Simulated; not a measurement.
# MgLa2, PBEsol: a self-consistent calculation at fixed positions

Program: an electronic-structure code (development build), plane waves with its own PAW datasets. The cell is a crystal's, with a point defect. It was generated, and needn't be a real material.

## Input

Lengths are in Å, energies in eV and positions fractional. Keys for the starting density, mixing and convergence are left out.

```yaml
crystal:
  lattice:
    - [8.001469, 0.162706, 0.012574]
    - [0.081353, 4.034543, 0.022045]
    - [0.006287, 0.022045, 3.919362]
  atoms:
    - { symbol: Mg, position: [0.031128, 0.005393, 0.047216] }
    - { symbol: La, position: [0.235893, 0.55367, 0.466412] }
    - { symbol: La, position: [0.742476, 0.524385, 0.524968] }
kpoints:
  mp_grid: { grid: [3, 5, 5], shift: [0.5, 0.0, 0.5] }
magnetization:
  spin_polarized: false
scf:
  occupations: { method: fermi_dirac, width: 0.0177 }
  lower_state_search: "off"
hamiltonian:
  pseudopotentials: { kind: paw }
  xc: pbesol
basis:
  ecutwfc: 420
```

## Result

- Free energy: -14233.1326 eV per cell, -4744.3775 eV per atom (its zero depends on the PAW datasets)
- Energy extrapolated to zero smearing: -14233.1278 eV per cell
- Valence electrons: 32
- k-points at the start of the run: 38
- Spin: not polarised

Electrons near each atom are the smooth valence density's integral over a sphere (radii in Å: Mg 1.40, La 1.40). The spheres may overlap, only waves up to 11 Å⁻¹ are summed, and the values aren't ionic charges.

| Atom | Electrons |
|---|---|
| Mg 1 | 8.96 |
| La 2 | 8.20 |
| La 3 | 8.12 |

Long-wave Fourier components of the smooth valence density, as its integral over the cell times exp(-iG·r), in electrons:

| h k l | d, Å | Re | Im |
|---|---|---|---|
| 1 0 0 | 7.997 | 9.63 | -1.83 |
| 0 1 0 | 4.032 | -3.32 | 2.59 |
| 2 0 0 | 3.998 | -4.19 | -4.66 |
| 0 0 1 | 3.919 | -3.53 | -2.65 |
| 1 1 0 | 3.660 | 8.12 | -1.83 |
| 1 -1 0 | 3.543 | 6.29 | -1.64 |
| 1 0 1 | 3.523 | 4.54 | -3.80 |
| 1 0 -1 | 3.515 | 9.02 | 0.86 |
| 2 1 0 | 2.898 | 13.8 | -3.70 |
| 0 1 1 | 2.826 | 13.4 | -3.76 |
| 2 0 1 | 2.803 | 12.0 | -3.26 |
| 0 1 -1 | 2.795 | 13.1 | 0.01 |
| 2 0 -1 | 2.795 | 13.7 | 0.09 |
| 2 -1 0 | 2.783 | 12.8 | 0.17 |

This state isn't known to be the ground state.
